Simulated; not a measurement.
# Ti2O4, a composed functional: a self-consistent calculation at fixed positions

Program: an electronic-structure code (development build), plane waves with its own PAW datasets. The cell is strained, with displaced atoms. It was generated, and needn't be a real material.

## Input

Lengths are in Å, energies in eV and positions fractional. Keys for the starting density, mixing and convergence are left out.

```yaml
crystal:
  lattice:
    - [-1.88799345, 1.82238662, 4.69630553]
    - [1.88938122, -1.84949929, 4.70763378]
    - [1.88954722, 1.85105306, -4.70708218]
  atoms:
    - { symbol: Ti, position: [0.99785086, 0.97886345, 0.97817695] }
    - { symbol: Ti, position: [0.75869074, 0.26623894, 0.49092898] }
    - { symbol: O, position: [0.17769456, 0.16804467, 0.97702785] }
    - { symbol: O, position: [0.93070767, 0.39491274, 0.47224428] }
    - { symbol: O, position: [0.56741654, 0.10539445, 0.51966569] }
    - { symbol: O, position: [0.79470611, 0.84939392, 0.99672231] }
kpoints:
  mp_grid: { grid: [5, 5, 7], shift: [0.5, 0.0, 0.5] }
magnetization:
  spin_polarized: false
scf:
  occupations: { method: gaussian, width: 0.02 }
  lower_state_search: "off"
hamiltonian:
  pseudopotentials: { kind: paw }
  xc: { exchange: r2scan, correlation: pbesol }
basis:
  ecutwfc: 500
```

## Result

- Free energy: -7298.8669 eV per cell, -1216.4778 eV per atom (its zero depends on the PAW datasets)
- Energy extrapolated to zero smearing: -7298.8669 eV per cell
- Valence electrons: 48
- k-points at the start of the run: 88
- Spin: not polarised

Electrons near each atom are the smooth valence density's integral over a sphere (radii in Å: Ti 1.40, O 0.95). The spheres may overlap, only waves up to 11 Å⁻¹ are summed, and the values aren't ionic charges.

| Atom | Electrons |
|---|---|
| Ti 1 | 13.01 |
| Ti 2 | 13.77 |
| O 3 | 5.93 |
| O 4 | 6.21 |
| O 5 | 5.91 |
| O 6 | 6.04 |

Long-wave Fourier components of the smooth valence density, as its integral over the cell times exp(-iG·r), in electrons:

| h k l | d, Å | Re | Im |
|---|---|---|---|
| 1 1 -1 | 4.702 | -0.40 | 2.20 |
| 0 1 0 | 3.507 | 12.4 | -13.3 |
| 1 0 -1 | 3.506 | 9.99 | -11.6 |
| 0 1 -1 | 3.428 | 13.9 | 11.9 |
| 1 0 0 | 3.415 | 11.7 | 12.3 |
| 0 0 1 | 2.635 | -0.02 | 1.03 |
| 1 -1 0 | 2.633 | -0.09 | -0.01 |
| 1 2 -1 | 2.413 | -0.08 | -0.44 |
| 2 1 -2 | 2.412 | 0.38 | -1.95 |
| 1 2 -2 | 2.391 | -3.37 | 3.62 |
| 2 1 -1 | 2.378 | -2.89 | 1.75 |
| 2 2 -2 | 2.351 | 7.28 | -2.02 |
| 1 1 -2 | 2.303 | 1.01 | -1.36 |
| 0 2 -1 | 2.302 | 4.85 | 0.00 |

This state isn't known to be the ground state.
